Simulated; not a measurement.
# Ce4Se3O4, PBE: a self-consistent calculation at fixed positions

Program: an electronic-structure code (development build), plane waves with its own PAW datasets. The cell matches entry 4305044 of the Crystallography Open Database, at 0.987 times its volume per atom.

## Input

Lengths are in Å, energies in eV and positions fractional. Keys for the starting density, mixing and convergence are left out.

```yaml
crystal:
  lattice:
    - [-8.476469, 0.0, 0.0]
    - [0.0, -4.030497, 0.0]
    - [0.0, 2.015248, 6.455794]
  atoms:
    - { symbol: Ce, position: [0.0, 0.0, 0.0] }
    - { symbol: Ce, position: [0.5, 0.01879, 0.03758] }
    - { symbol: Ce, position: [0.76387, 0.68561, 0.37122] }
    - { symbol: Ce, position: [0.23613, 0.68561, 0.37122] }
    - { symbol: Se, position: [0.64453, 0.35772, 0.71544] }
    - { symbol: Se, position: [0.35547, 0.35772, 0.71544] }
    - { symbol: Se, position: [0.0, 0.31172, 0.62344] }
    - { symbol: O, position: [0.7554, 0.0877, 0.1754] }
    - { symbol: O, position: [0.2446, 0.0877, 0.1754] }
    - { symbol: O, position: [0.0, 0.5861, 0.1722] }
    - { symbol: O, position: [0.5, 0.6179, 0.2358] }
kpoints:
  mp_grid: { grid: [2, 5, 3], shift: [0.5, 0.5, 0.5] }
magnetization:
  spin_polarized: false
scf:
  occupations: { method: fermi_dirac }
  lower_state_search: "off"
hamiltonian:
  pseudopotentials: { kind: paw }
  xc: pbe
basis:
  ecutwfc: 420
```

## Result

- Free energy: -44999.3147 eV per cell, -4090.8468 eV per atom (its zero depends on the PAW datasets)
- Energy extrapolated to zero smearing: -44998.7914 eV per cell
- Valence electrons: 120
- k-points at the start of the run: 8
- Spin: not polarised

Electrons near each atom are the smooth valence density's integral over a sphere (radii in Å: Ce 1.40, Se 1.40, O 0.95). The spheres may overlap, only waves up to 11 Å⁻¹ are summed, and the values aren't ionic charges.

| Atom | Electrons |
|---|---|
| Ce 1 | 9.41 |
| Ce 2 | 9.41 |
| Ce 3 | 9.37 |
| Ce 4 | 9.37 |
| Se 5 | 15.06 |
| Se 6 | 15.06 |
| Se 7 | 15.03 |
| O 8 | 5.70 |
| O 9 | 5.70 |
| O 10 | 5.72 |
| O 11 | 5.67 |

Long-wave Fourier components of the smooth valence density, as its integral over the cell times exp(-iG·r), in electrons:

| h k l | d, Å | Re | Im |
|---|---|---|---|
| 1 0 0 | 8.476 | -1.27 | 0.00 |
| 0 0 1 | 6.456 | -2.80 | 1.93 |
| 1 0 1 | 5.136 | -4.79 | -5.74 |
| 1 0 -1 | 5.136 | -4.79 | 5.74 |
| 2 0 0 | 4.238 | 6.96 | 0.00 |
| 0 1 0 | 3.847 | -12.0 | -19.2 |
| 0 1 -1 | 3.847 | -12.0 | 19.2 |
| 2 0 1 | 3.543 | 10.6 | 9.24 |
| 2 0 -1 | 3.543 | 10.6 | -9.24 |
| 1 1 0 | 3.503 | 3.99 | 0.96 |
| 1 1 -1 | 3.503 | 3.99 | -0.96 |
| 1 -1 0 | 3.503 | 3.99 | -0.96 |
| 1 -1 1 | 3.503 | 3.99 | 0.96 |
| 0 0 2 | 3.228 | -24.0 | -25.4 |

This state isn't known to be the ground state.
